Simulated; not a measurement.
# N2Nb2Cr2, PBE: a self-consistent calculation at fixed positions

Program: an electronic-structure code (development build), plane waves with its own PAW datasets. The cell is strained, with displaced atoms. It was generated, and needn't be a real material.

## Input

Lengths are in Å, energies in eV and positions fractional. Keys for the starting density, mixing and convergence are left out.

```yaml
crystal:
  lattice:
    - [3.07478, 0.012249, -0.029562]
    - [0.012249, 3.138338, 0.003689]
    - [-0.071943, 0.008979, 7.483929]
  atoms:
    - { symbol: "N", position: [0.013546, 0.50511, 0.345917] }
    - { symbol: "N", position: [0.504336, 0.016792, 0.65141] }
    - { symbol: Nb, position: [0.989909, 0.48136, 0.667867] }
    - { symbol: Nb, position: [0.47815, 0.997407, 0.325324] }
    - { symbol: Cr, position: [0.013147, 0.508444, 0.079633] }
    - { symbol: Cr, position: [0.484362, 0.015868, 0.912921] }
kpoints:
  mp_grid: { grid: [6, 6, 3], shift: [0.0, 0.0, 0.0] }
magnetization:
  spin_polarized: false
scf:
  occupations: { method: fermi_dirac }
  lower_state_search: "off"
hamiltonian:
  pseudopotentials: { kind: paw }
  xc: pbe
basis:
  ecutwfc: 420
```

## Result

- Free energy: -16632.1599 eV per cell, -2772.0266 eV per atom (its zero depends on the PAW datasets)
- Energy extrapolated to zero smearing: -16632.1137 eV per cell
- Valence electrons: 64
- k-points at the start of the run: 56
- Spin: not polarised

Electrons near each atom are the smooth valence density's integral over a sphere (radii in Å: N 1.02, Nb 1.40, Cr 1.40). The spheres may overlap, only waves up to 11 Å⁻¹ are summed, and the values aren't ionic charges.

| Atom | Electrons |
|---|---|
| N 1 | 5.04 |
| N 2 | 5.05 |
| Nb 3 | 11.56 |
| Nb 4 | 11.55 |
| Cr 5 | 13.77 |
| Cr 6 | 13.81 |

Long-wave Fourier components of the smooth valence density, as the integral over the cell of the density times exp(-iG·r), in electrons:

| h k l | d, Å | Re | Im |
|---|---|---|---|
| 0 0 1 | 7.483 | 6.30 | 0.25 |
| 0 0 2 | 3.741 | -1.13 | 0.06 |
| 0 1 0 | 3.138 | -0.01 | -1.45 |
| 1 0 0 | 3.074 | 0.06 | -2.48 |
| 0 1 1 | 2.897 | 1.81 | 3.16 |
| 0 1 -1 | 2.892 | -1.91 | -2.94 |
| 1 0 -1 | 2.863 | 1.37 | 1.97 |
| 1 0 1 | 2.825 | -1.33 | -4.25 |
| 0 0 3 | 2.494 | 16.1 | 0.82 |
| 0 1 2 | 2.407 | -0.84 | 17.1 |
| 0 1 -2 | 2.401 | -1.04 | -16.6 |
| 1 0 -2 | 2.398 | -0.39 | 16.4 |
| 1 0 2 | 2.353 | 2.13 | -16.8 |
| 1 1 0 | 2.205 | -27.9 | 0.12 |

This state isn't known to be the ground state. Spin polarisation was switched off, and a magnetic state may lie much lower.
